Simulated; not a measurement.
# Tl2F6NaMoGa, a composed functional: a self-consistent calculation at fixed positions

Program: an electronic-structure code (development build), plane waves with its own PAW datasets. The cell is a crystal's, with a point defect. It was generated, and needn't be a real material.

## Input

Lengths are in Å, energies in eV and positions fractional. Keys for the starting density, mixing and convergence are left out.

```yaml
crystal:
  lattice:
    - [-0.069918, 4.392784, 4.50727]
    - [4.603638, -0.183266, 4.620618]
    - [4.516107, 4.418601, -0.095735]
  atoms:
    - { symbol: Tl, position: [0.232646, 0.27333, 0.223504] }
    - { symbol: Tl, position: [0.749164, 0.742755, 0.771824] }
    - { symbol: F, position: [0.743609, 0.21475, 0.240186] }
    - { symbol: F, position: [0.204699, 0.822224, 0.19547] }
    - { symbol: F, position: [0.205629, 0.777644, 0.745533] }
    - { symbol: F, position: [0.774238, 0.21807, 0.755827] }
    - { symbol: F, position: [0.246151, 0.232864, 0.762001] }
    - { symbol: F, position: [0.766997, 0.771981, 0.234834] }
    - { symbol: Na, position: [0.499607, 0.515013, 0.470337] }
    - { symbol: Mo, position: [0.99806, 0.013755, 0.000237] }
    - { symbol: Ga, position: [0.454196, 0.089961, 0.562181] }
kpoints:
  mp_grid: { grid: [4, 4, 4], shift: [0.5, 0.5, 0.0] }
magnetization:
  spin_polarized: false
scf:
  occupations: { method: fermi_dirac }
  lower_state_search: "off"
hamiltonian:
  pseudopotentials: { kind: paw }
  xc: { exchange: { rpw86: 0.39, b88: 0.61 }, correlation: pbesol }
total_charge: 1
basis:
  ecutwfc: 420
```

## Result

- Free energy: -38213.3162 eV per cell, -3473.9378 eV per atom (its zero depends on the PAW datasets)
- Energy extrapolated to zero smearing: -38213.1616 eV per cell
- Valence electrons: 103
- k-points at the start of the run: 32
- Spin: not polarised

Electrons near each atom are the smooth valence density's integral over a sphere (radii in Å: Tl 1.40, F 0.96, Na 1.40, Mo 1.40, Ga 1.40). The spheres may overlap, only waves up to 11 Å⁻¹ are summed, and the values aren't ionic charges.

| Atom | Electrons |
|---|---|
| Tl 1 | 11.14 |
| Tl 2 | 11.18 |
| F 3 | 6.72 |
| F 4 | 6.76 |
| F 5 | 6.64 |
| F 6 | 6.65 |
| F 7 | 6.89 |
| F 8 | 6.64 |
| Na 9 | 8.21 |
| Mo 10 | 12.81 |
| Ga 11 | 13.39 |

Long-wave Fourier components of the smooth valence density, as its integral over the cell times exp(-iG·r), in electrons:

| h k l | d, Å | Re | Im |
|---|---|---|---|
| 0 1 0 | 5.422 | 19.2 | -6.52 |
| 0 0 1 | 5.285 | -0.18 | 3.29 |
| 1 0 0 | 5.245 | -1.26 | -2.43 |
| 1 1 1 | 5.137 | 13.2 | -7.86 |
| 1 1 0 | 4.608 | 0.96 | 3.55 |
| 0 1 1 | 4.593 | 5.25 | 8.62 |
| 1 0 1 | 4.492 | 23.7 | -1.24 |
| 0 1 -1 | 3.293 | 10.6 | 0.83 |
| 1 -1 0 | 3.268 | 14.5 | -7.63 |
| 1 2 1 | 3.257 | 22.5 | -13.1 |
| 1 0 -1 | 3.249 | 26.0 | 3.67 |
| 1 1 2 | 3.157 | 13.8 | 3.71 |
| 2 1 1 | 3.145 | 9.06 | 8.21 |
| 1 2 0 | 2.819 | 0.49 | 6.46 |

This state isn't known to be the ground state.
